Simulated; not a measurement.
# NdSe, a composed functional: a self-consistent calculation at fixed positions

Program: an electronic-structure code (development build), plane waves with its own PAW datasets. The cell is a known structure type with other elements put in, at an estimated volume. It was generated, and needn't be a real material.

## Input

Lengths are in Å, energies in eV and positions fractional. Keys for the starting density, mixing and convergence are left out.

```yaml
crystal:
  lattice:
    - [0.0, 2.933675, 2.933675]
    - [2.933675, 0.0, 2.933675]
    - [2.933675, 2.933675, 0.0]
  atoms:
    - { symbol: Nd, position: [0.0, 0.0, 0.0], spin: 3.0 }
    - { symbol: Se, position: [0.5, 0.5, 0.5], spin: 0.0 }
kpoints:
  mp_grid: { grid: [3, 3, 3], shift: [0, 0, 0] }
magnetization:
  spin_polarized: true
scf:
  occupations: { method: gaussian, width: 0.0115 }
hamiltonian:
  pseudopotentials: { kind: paw }
  xc: { preset: r2scan0, exx: 0.383 }
basis:
  ecutwfc: 500
```

## Result

The hybrid ran on the mesh above. Its free energy and density were then corrected to a 5×5×5 mesh, by adding the change that an r2SCAN run showed between the two meshes.

- Free energy: -12824.4890 eV per cell, -6412.2445 eV per atom (its zero depends on the PAW datasets)
- Valence electrons: 30
- Spin: collinear
- Total spin moment of the cell: about 3.6 μB

Electrons near each atom are the smooth valence density's integral over a sphere (radii in Å: Nd 1.40, Se 1.40). The spheres may overlap, only waves up to 11 Å⁻¹ are summed, and the values aren't ionic charges. The spin moments are the program's own, from other spheres that don't overlap.

| Atom | Electrons | Spin moment, μB |
|---|---|---|
| Nd 1 | 11.48 | 3.18 |
| Se 2 | 15.29 | -0.01 |

Long-wave Fourier components of the smooth valence density, as its integral over the cell times exp(-iG·r), in electrons:

| h k l | d, Å | Re | Im |
|---|---|---|---|
| 0 0 1 | 3.388 | -4.36 | 0.00 |
| 0 1 0 | 3.388 | -4.32 | 0.00 |
| 1 0 0 | 3.388 | -4.33 | 0.00 |
| 1 1 1 | 3.388 | -4.34 | 0.00 |
| 0 1 1 | 2.934 | 17.0 | 0.00 |
| 1 0 1 | 2.934 | 17.0 | 0.00 |
| 1 1 0 | 2.934 | 17.0 | 0.00 |
| 0 1 -1 | 2.074 | 11.5 | 0.00 |
| 1 0 -1 | 2.074 | 11.5 | 0.00 |
| 1 1 2 | 2.074 | 11.5 | 0.00 |
| 1 2 1 | 2.074 | 11.5 | 0.00 |
| 1 -1 0 | 2.074 | 11.5 | 0.00 |
| 2 1 1 | 2.074 | 11.5 | 0.00 |
| 0 1 2 | 1.769 | -4.58 | 0.00 |

This state isn't known to be the ground state. A hybrid can settle in a wrong state on a partly filled d or f shell, so these values are doubtful.
